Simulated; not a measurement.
# IrBaHg3, a composed functional: a self-consistent calculation at fixed positions

Program: an electronic-structure code (development build), plane waves with its own PAW datasets. The cell is a known structure type with other elements put in, at an estimated volume. It was generated, and needn't be a real material.

## Input

Lengths are in Å, energies in eV and positions fractional. Keys for the starting density, mixing and convergence are left out.

```yaml
crystal:
  lattice:
    - [4.89855575, 0.0, 0.0]
    - [0.0, 4.89855575, 0.0]
    - [0.0, 0.0, 4.89855575]
  atoms:
    - { symbol: Ir, position: [0.0, 0.0, 0.0] }
    - { symbol: Ba, position: [0.5, 0.5, 0.5] }
    - { symbol: Hg, position: [0.5, 0.0, 0.0] }
    - { symbol: Hg, position: [0.0, 0.5, 0.0] }
    - { symbol: Hg, position: [0.0, 0.0, 0.5] }
kpoints:
  mp_grid: { grid: [4, 4, 4], shift: [0.5, 0.5, 0.5] }
magnetization:
  spin_polarized: false
scf:
  occupations: { method: fermi_dirac }
  lower_state_search: "off"
hamiltonian:
  pseudopotentials: { kind: paw }
  xc: { exchange: { rpw86: 0.46, rpbe: 0.54 }, correlation: pbe }
basis:
  ecutwfc: 420
```

## Result

- Free energy: -59532.9283 eV per cell, -11906.5857 eV per atom (its zero depends on the PAW datasets)
- Energy extrapolated to zero smearing: -59532.8815 eV per cell
- Valence electrons: 87
- k-points at the start of the run: 4
- Spin: not polarised

Electrons near each atom are the smooth valence density's integral over a sphere (radii in Å: Ir 1.40, Ba 1.40, Hg 1.40). The spheres may overlap, only waves up to 11 Å⁻¹ are summed, and the values aren't ionic charges.

| Atom | Electrons |
|---|---|
| Ir 1 | 16.60 |
| Ba 2 | 7.39 |
| Hg 3 | 18.94 |
| Hg 4 | 18.94 |
| Hg 5 | 18.94 |

Long-wave Fourier components of the smooth valence density, as its integral over the cell times exp(-iG·r), in electrons:

| h k l | d, Å | Re | Im |
|---|---|---|---|
| 0 0 1 | 4.899 | 24.1 | 0.00 |
| 0 1 0 | 4.899 | 24.1 | 0.00 |
| 1 0 0 | 4.899 | 24.1 | 0.00 |
| 0 1 1 | 3.464 | 1.71 | 0.00 |
| 0 1 -1 | 3.464 | 1.71 | 0.00 |
| 1 0 1 | 3.464 | 1.71 | 0.00 |
| 1 0 -1 | 3.464 | 1.71 | 0.00 |
| 1 1 0 | 3.464 | 1.71 | 0.00 |
| 1 -1 0 | 3.464 | 1.71 | 0.00 |
| 1 1 1 | 2.828 | -29.3 | 0.00 |
| 1 1 -1 | 2.828 | -29.3 | 0.00 |
| 1 -1 1 | 2.828 | -29.3 | 0.00 |
| 1 -1 -1 | 2.828 | -29.3 | 0.00 |
| 0 0 2 | 2.449 | 40.4 | 0.00 |

This state isn't known to be the ground state.
